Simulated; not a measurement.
# K2Cr2Cl6, PBE: a self-consistent calculation at fixed positions

Program: an electronic-structure code (development build), plane waves with its own PAW datasets. The cell is a known structure type with other elements put in, at an estimated volume. It was generated, and needn't be a real material.

## Input

Lengths are in Å, energies in eV and positions fractional. Keys for the starting density, mixing and convergence are left out.

```yaml
crystal:
  lattice:
    - [3.581722, 6.203724, 0.0]
    - [-3.581722, 6.203724, 0.0]
    - [0.0, 0.0, 6.144608]
  atoms:
    - { symbol: K, position: [0.3333, 0.3334, 0.75] }
    - { symbol: K, position: [0.6666, 0.6667, 0.25] }
    - { symbol: Cr, position: [0.0, 0.0, 0.0014] }
    - { symbol: Cr, position: [0.0, 0.0, 0.5014] }
    - { symbol: Cl, position: [0.1572, 0.6856, 0.2772] }
    - { symbol: Cl, position: [0.3144, 0.8428, 0.7772] }
    - { symbol: Cl, position: [0.1572, 0.1572, 0.2772] }
    - { symbol: Cl, position: [0.8428, 0.3144, 0.7772] }
    - { symbol: Cl, position: [0.6856, 0.1572, 0.2772] }
    - { symbol: Cl, position: [0.8428, 0.8428, 0.7772] }
kpoints:
  mp_grid: { grid: [3, 3, 3], shift: [0.0, 0.0, 0.5] }
magnetization:
  spin_polarized: false
scf:
  occupations: { method: fermi_dirac }
  lower_state_search: "off"
hamiltonian:
  pseudopotentials: { kind: paw }
  xc: pbe
basis:
  ecutwfc: 420
```

## Result

- Free energy: -16318.4887 eV per cell, -1631.8489 eV per atom (its zero depends on the PAW datasets)
- Energy extrapolated to zero smearing: -16318.2221 eV per cell
- Valence electrons: 88
- k-points at the start of the run: 10
- Spin: not polarised

Electrons near each atom are the smooth valence density's integral over a sphere (radii in Å: K 1.40, Cr 1.40, Cl 1.28). The spheres may overlap, only waves up to 11 Å⁻¹ are summed, and the values aren't ionic charges.

| Atom | Electrons |
|---|---|
| K 1 | 7.77 |
| K 2 | 7.77 |
| Cr 3 | 13.18 |
| Cr 4 | 13.18 |
| Cl 5 | 6.23 |
| Cl 6 | 6.23 |
| Cl 7 | 6.23 |
| Cl 8 | 6.23 |
| Cl 9 | 6.23 |
| Cl 10 | 6.23 |

Long-wave Fourier components of the smooth valence density, as the integral over the cell of the density times exp(-iG·r), in electrons:

| h k l | d, Å | Re | Im |
|---|---|---|---|
| 0 1 0 | 6.204 | 26.0 | 0.00 |
| 1 0 0 | 6.204 | 26.0 | 0.00 |
| 1 1 0 | 6.204 | 26.0 | 0.00 |
| 0 1 1 | 4.366 | 3.66 | 1.33 |
| 0 1 -1 | 4.366 | -3.66 | 1.33 |
| 1 0 1 | 4.366 | 3.66 | 1.33 |
| 1 0 -1 | 4.366 | -3.66 | 1.33 |
| 1 1 1 | 4.366 | -3.66 | -1.33 |
| 1 1 -1 | 4.366 | 3.66 | -1.33 |
| 1 -1 0 | 3.582 | 23.7 | 0.01 |
| 1 2 0 | 3.582 | 23.7 | 0.00 |
| 2 1 0 | 3.582 | 23.7 | 0.00 |
| 0 2 0 | 3.102 | 3.07 | 0.00 |
| 2 0 0 | 3.102 | 3.07 | 0.00 |

This state isn't known to be the ground state. Spin polarisation was switched off, and a magnetic state may lie much lower.
